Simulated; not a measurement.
# Cl8SbI3, PBE: a self-consistent calculation at fixed positions

Program: an electronic-structure code (development build), plane waves with its own PAW datasets. The cell is strained, with displaced atoms. It was generated, and needn't be a real material.

## Input

Lengths are in Å, energies in eV and positions fractional. Keys for the starting density, mixing and convergence are left out.

```yaml
crystal:
  lattice:
    - [7.060564, -0.057142, -0.106315]
    - [0.98054, 7.021456, 0.005794]
    - [0.851858, 0.095701, 7.561841]
  atoms:
    - { symbol: Cl, position: [0.496465, 0.227862, 0.892006] }
    - { symbol: Cl, position: [0.49016, 0.749718, 0.06882] }
    - { symbol: Cl, position: [0.799048, 0.271951, 0.515689] }
    - { symbol: Cl, position: [0.210255, 0.77317, 0.510328] }
    - { symbol: Cl, position: [0.755921, 0.690355, 0.427851] }
    - { symbol: Cl, position: [0.247626, 0.295603, 0.59317] }
    - { symbol: Sb, position: [0.954968, 0.496021, 0.527478] }
    - { symbol: I, position: [0.994779, 0.022437, 0.018775] }
    - { symbol: I, position: [0.623423, 0.257737, 0.20331] }
    - { symbol: I, position: [0.357918, 0.761609, 0.855545] }
    - { symbol: Cl, position: [0.105966, 0.447063, 0.218072] }
    - { symbol: Cl, position: [0.853891, 0.541031, 0.807048] }
kpoints:
  mp_grid: { grid: [3, 3, 3], shift: [0.5, 0.5, 0.0] }
magnetization:
  spin_polarized: false
scf:
  occupations: { method: gaussian, width: 0.0967 }
  lower_state_search: "off"
hamiltonian:
  pseudopotentials: { kind: paw }
  xc: pbe
basis:
  ecutwfc: 420
```

## Result

- Free energy: -37657.9670 eV per cell, -3138.1639 eV per atom (its zero depends on the PAW datasets)
- Energy extrapolated to zero smearing: -37657.9670 eV per cell
- Valence electrons: 122
- k-points at the start of the run: 14
- Spin: not polarised

Electrons near each atom are the smooth valence density's integral over a sphere (radii in Å: Cl 1.28, Sb 1.40, I 1.40). The spheres may overlap, only waves up to 11 Å⁻¹ are summed, and the values aren't ionic charges.

| Atom | Electrons |
|---|---|
| Cl 1 | 6.05 |
| Cl 2 | 6.64 |
| Cl 3 | 6.47 |
| Cl 4 | 6.14 |
| Cl 5 | 6.50 |
| Cl 6 | 6.17 |
| Sb 7 | 13.93 |
| I 8 | 14.92 |
| I 9 | 14.85 |
| I 10 | 15.45 |
| Cl 11 | 6.18 |
| Cl 12 | 6.32 |

Long-wave Fourier components of the smooth valence density, as its integral over the cell times exp(-iG·r), in electrons:

| h k l | d, Å | Re | Im |
|---|---|---|---|
| 0 0 1 | 7.574 | 6.67 | 0.65 |
| 0 1 0 | 7.028 | -12.6 | -3.07 |
| 1 0 0 | 6.971 | 7.77 | 3.11 |
| 1 0 1 | 5.387 | -1.36 | -5.53 |
| 1 1 0 | 5.300 | 12.5 | -8.91 |
| 0 1 1 | 5.194 | 10.4 | 1.72 |
| 0 1 -1 | 5.110 | 42.5 | 4.82 |
| 1 0 -1 | 4.904 | -30.2 | -6.80 |
| 1 -1 0 | 4.660 | -23.4 | -5.06 |
| 1 1 1 | 4.524 | 41.9 | -4.76 |
| 1 1 -1 | 4.181 | 13.7 | 4.10 |
| 1 -1 1 | 4.064 | 10.8 | 5.12 |
| 1 -1 -1 | 3.880 | 15.2 | 10.6 |
| 0 0 2 | 3.787 | 18.1 | -1.15 |

This state isn't known to be the ground state.
